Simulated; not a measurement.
# Cs2SeCl6, PBE: a self-consistent calculation at fixed positions

Program: an electronic-structure code (development build), plane waves with its own PAW datasets. The cell is a known structure type with other elements put in, at an estimated volume. It was generated, and needn't be a real material.

## Input

Lengths are in Å, energies in eV and positions fractional. Keys for the starting density, mixing and convergence are left out.

```yaml
crystal:
  lattice:
    - [0.0, 5.220554, 5.220554]
    - [5.220554, 0.0, 5.220554]
    - [5.220554, 5.220554, 0.0]
  atoms:
    - { symbol: Cs, position: [0.25, 0.25, 0.25] }
    - { symbol: Cs, position: [0.75, 0.75, 0.75] }
    - { symbol: Se, position: [0.0, 0.0, 0.0] }
    - { symbol: Cl, position: [0.76, 0.24, 0.24] }
    - { symbol: Cl, position: [0.24, 0.76, 0.24] }
    - { symbol: Cl, position: [0.24, 0.76, 0.76] }
    - { symbol: Cl, position: [0.76, 0.24, 0.76] }
    - { symbol: Cl, position: [0.24, 0.24, 0.76] }
    - { symbol: Cl, position: [0.76, 0.76, 0.24] }
kpoints:
  mp_grid: { grid: [3, 3, 3], shift: [0.0, 0.0, 0.0] }
magnetization:
  spin_polarized: false
scf:
  occupations: { method: fermi_dirac }
  lower_state_search: "off"
hamiltonian:
  pseudopotentials: { kind: paw }
  xc: pbe
basis:
  ecutwfc: 420
```

## Result

- Free energy: -23298.0410 eV per cell, -2588.6712 eV per atom (its zero depends on the PAW datasets)
- Energy extrapolated to zero smearing: -23298.0409 eV per cell
- Valence electrons: 76
- k-points at the start of the run: 4
- Spin: not polarised

Electrons near each atom are the smooth valence density's integral over a sphere (radii in Å: Cs 1.40, Se 1.40, Cl 1.28). The spheres may overlap, only waves up to 11 Å⁻¹ are summed, and the values aren't ionic charges.

| Atom | Electrons |
|---|---|
| Cs 1 | 6.67 |
| Cs 2 | 6.67 |
| Se 3 | 14.58 |
| Cl 4 | 6.14 |
| Cl 5 | 6.14 |
| Cl 6 | 6.14 |
| Cl 7 | 6.14 |
| Cl 8 | 6.14 |
| Cl 9 | 6.14 |

Long-wave Fourier components of the smooth valence density, as its integral over the cell times exp(-iG·r), in electrons:

| h k l | d, Å | Re | Im |
|---|---|---|---|
| 0 0 1 | 6.028 | 16.3 | 0.00 |
| 0 1 0 | 6.028 | 16.3 | 0.00 |
| 1 0 0 | 6.028 | 16.3 | 0.00 |
| 1 1 1 | 6.028 | 16.3 | 0.00 |
| 0 1 1 | 5.221 | 12.8 | 0.00 |
| 1 0 1 | 5.221 | 12.8 | 0.00 |
| 1 1 0 | 5.221 | 12.8 | 0.00 |
| 0 1 -1 | 3.692 | 11.4 | 0.00 |
| 1 0 -1 | 3.692 | 11.4 | 0.00 |
| 1 1 2 | 3.692 | 11.4 | 0.00 |
| 1 2 1 | 3.692 | 11.4 | 0.00 |
| 1 -1 0 | 3.692 | 11.4 | 0.00 |
| 2 1 1 | 3.692 | 11.4 | 0.00 |
| 0 1 2 | 3.148 | 10.4 | 0.00 |

This state isn't known to be the ground state.
